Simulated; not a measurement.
# N6LaBa2Re, a composed functional: a self-consistent calculation at fixed positions

Program: an electronic-structure code (development build), plane waves with its own PAW datasets. The cell is a known structure type with other elements put in, at an estimated volume. It was generated, and needn't be a real material.

## Input

Lengths are in Å, energies in eV and positions fractional. Keys for the starting density, mixing and convergence are left out.

```yaml
crystal:
  lattice:
    - [0.0, 4.37743256, 4.37743256]
    - [4.37743256, 0.0, 4.37743256]
    - [4.37743256, 4.37743256, 0.0]
  atoms:
    - { symbol: "N", position: [0.75, 0.25, 0.25] }
    - { symbol: "N", position: [0.25, 0.75, 0.25] }
    - { symbol: "N", position: [0.25, 0.75, 0.75] }
    - { symbol: "N", position: [0.75, 0.25, 0.75] }
    - { symbol: "N", position: [0.25, 0.25, 0.75] }
    - { symbol: "N", position: [0.75, 0.75, 0.25] }
    - { symbol: La, position: [0.5, 0.5, 0.5] }
    - { symbol: Ba, position: [0.25, 0.25, 0.25] }
    - { symbol: Ba, position: [0.75, 0.75, 0.75] }
    - { symbol: Re, position: [0.0, 0.0, 0.0] }
kpoints:
  mp_grid: { grid: [4, 4, 4], shift: [0.0, 0.0, 0.0] }
magnetization:
  spin_polarized: false
scf:
  occupations: { method: fermi_dirac }
  lower_state_search: "off"
hamiltonian:
  pseudopotentials: { kind: paw }
  xc: { exchange: { rpbe: 0.26, slater: 0.74 }, correlation: lyp }
basis:
  ecutwfc: 420
```

## Result

- Free energy: -30452.1226 eV per cell, -3045.2123 eV per atom (its zero depends on the PAW datasets)
- Energy extrapolated to zero smearing: -30451.9943 eV per cell
- Valence electrons: 76
- k-points at the start of the run: 8
- Spin: not polarised

Electrons near each atom are the smooth valence density's integral over a sphere (radii in Å: N 1.02, La 1.40, Ba 1.40, Re 1.40). The spheres may overlap, only waves up to 11 Å⁻¹ are summed, and the values aren't ionic charges.

| Atom | Electrons |
|---|---|
| N 1 | 4.62 |
| N 2 | 4.62 |
| N 3 | 4.62 |
| N 4 | 4.62 |
| N 5 | 4.62 |
| N 6 | 4.62 |
| La 7 | 8.99 |
| Ba 8 | 7.33 |
| Ba 9 | 7.33 |
| Re 10 | 13.37 |

Long-wave Fourier components of the smooth valence density, as its integral over the cell times exp(-iG·r), in electrons:

| h k l | d, Å | Re | Im |
|---|---|---|---|
| 0 0 1 | 5.055 | 4.15 | 0.00 |
| 0 1 0 | 5.055 | 4.15 | 0.00 |
| 1 0 0 | 5.055 | 4.15 | 0.00 |
| 1 1 1 | 5.055 | 4.15 | 0.00 |
| 0 1 1 | 4.377 | 14.5 | 0.00 |
| 1 0 1 | 4.377 | 14.5 | 0.00 |
| 1 1 0 | 4.377 | 14.5 | 0.00 |
| 0 1 -1 | 3.095 | 12.8 | 0.00 |
| 1 0 -1 | 3.095 | 12.8 | 0.00 |
| 1 1 2 | 3.095 | 12.8 | 0.00 |
| 1 2 1 | 3.095 | 12.8 | 0.00 |
| 1 -1 0 | 3.095 | 12.8 | 0.00 |
| 2 1 1 | 3.095 | 12.8 | 0.00 |
| 0 1 2 | 2.640 | 3.68 | 0.00 |

This state isn't known to be the ground state.
